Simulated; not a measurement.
# S6P2C2, a composed functional: a self-consistent calculation at fixed positions

Program: an electronic-structure code (development build), plane waves with its own PAW datasets. The cell is a known structure type with other elements put in, then strained and with its atoms displaced. It was generated, and needn't be a real material.

## Input

Lengths are in Å, energies in eV and positions fractional. Keys for the starting density, mixing and convergence are left out.

```yaml
crystal:
  lattice:
    - [-0.048902, 6.471851, -0.116574]
    - [3.727774, -3.340342, 4.318899]
    - [3.584671, 3.284061, -4.236051]
  atoms:
    - { symbol: S, position: [0.48535, 0.315108, 0.304284] }
    - { symbol: S, position: [0.503378, 0.692904, 0.711996] }
    - { symbol: P, position: [0.356992, 0.35942, 0.635839] }
    - { symbol: P, position: [0.691037, 0.68351, 0.321101] }
    - { symbol: C, position: [0.033961, 0.746608, 0.725574] }
    - { symbol: C, position: [0.018635, 0.271297, 0.255489] }
    - { symbol: S, position: [0.461651, 0.233407, 0.770528] }
    - { symbol: S, position: [0.945619, 0.194627, 0.787708] }
    - { symbol: S, position: [0.510254, 0.758601, 0.222284] }
    - { symbol: S, position: [0.004387, 0.785382, 0.247487] }
kpoints:
  mp_grid: { grid: [3, 2, 2], shift: [0, 0, 0] }
magnetization:
  spin_polarized: false
scf:
  occupations: { method: fermi_dirac }
hamiltonian:
  pseudopotentials: { kind: paw }
  xc:
    exchange: pbe
    correlation: pbe
    exx: { coeff: 0.191, omega: 0.269 }
basis:
  ecutwfc: 420
```

## Result

The hybrid ran on the mesh above. Its free energy and density were then corrected to a 4×3×4 mesh, by adding the change that a PBE run showed between the two meshes.

- Free energy: -7407.8497 eV per cell, -740.7850 eV per atom (its zero depends on the PAW datasets)
- Valence electrons: 54
- k-points at the start of the run: 8
- Spin: not polarised

Electrons near each atom are the smooth valence density's integral over a sphere (radii in Å: S 1.32, P 1.39, C 1.06). The spheres may overlap, only waves up to 11 Å⁻¹ are summed, and the values aren't ionic charges.

| Atom | Electrons |
|---|---|
| S 1 | 5.93 |
| S 2 | 5.79 |
| P 3 | 6.63 |
| P 4 | 6.69 |
| C 5 | 2.77 |
| C 6 | 2.77 |
| S 7 | 5.45 |
| S 8 | 5.26 |
| S 9 | 5.46 |
| S 10 | 5.98 |

Long-wave Fourier components of the smooth valence density, as its integral over the cell times exp(-iG·r), in electrons:

| h k l | d, Å | Re | Im |
|---|---|---|---|
| 0 1 0 | 5.585 | -4.40 | 0.81 |
| 0 0 1 | 5.464 | -4.58 | -0.50 |
| 1 -1 1 | 5.223 | -6.28 | 0.06 |
| 1 0 0 | 5.046 | -5.98 | -0.17 |
| 1 -1 0 | 4.880 | 11.1 | 0.35 |
| 1 0 1 | 4.809 | 7.78 | -0.13 |
| 0 1 -1 | 4.216 | -3.72 | -1.06 |
| 0 1 1 | 3.655 | 8.17 | 0.37 |
| 1 -2 1 | 3.258 | -0.94 | 0.08 |
| 2 -1 1 | 3.234 | 2.02 | -2.79 |
| 1 -1 2 | 3.190 | -1.50 | 0.09 |
| 1 1 0 | 3.152 | 1.16 | 1.02 |
| 1 0 -1 | 3.127 | -0.34 | 1.13 |
| 1 -2 0 | 3.031 | -2.00 | 0.23 |

This state isn't known to be the ground state.
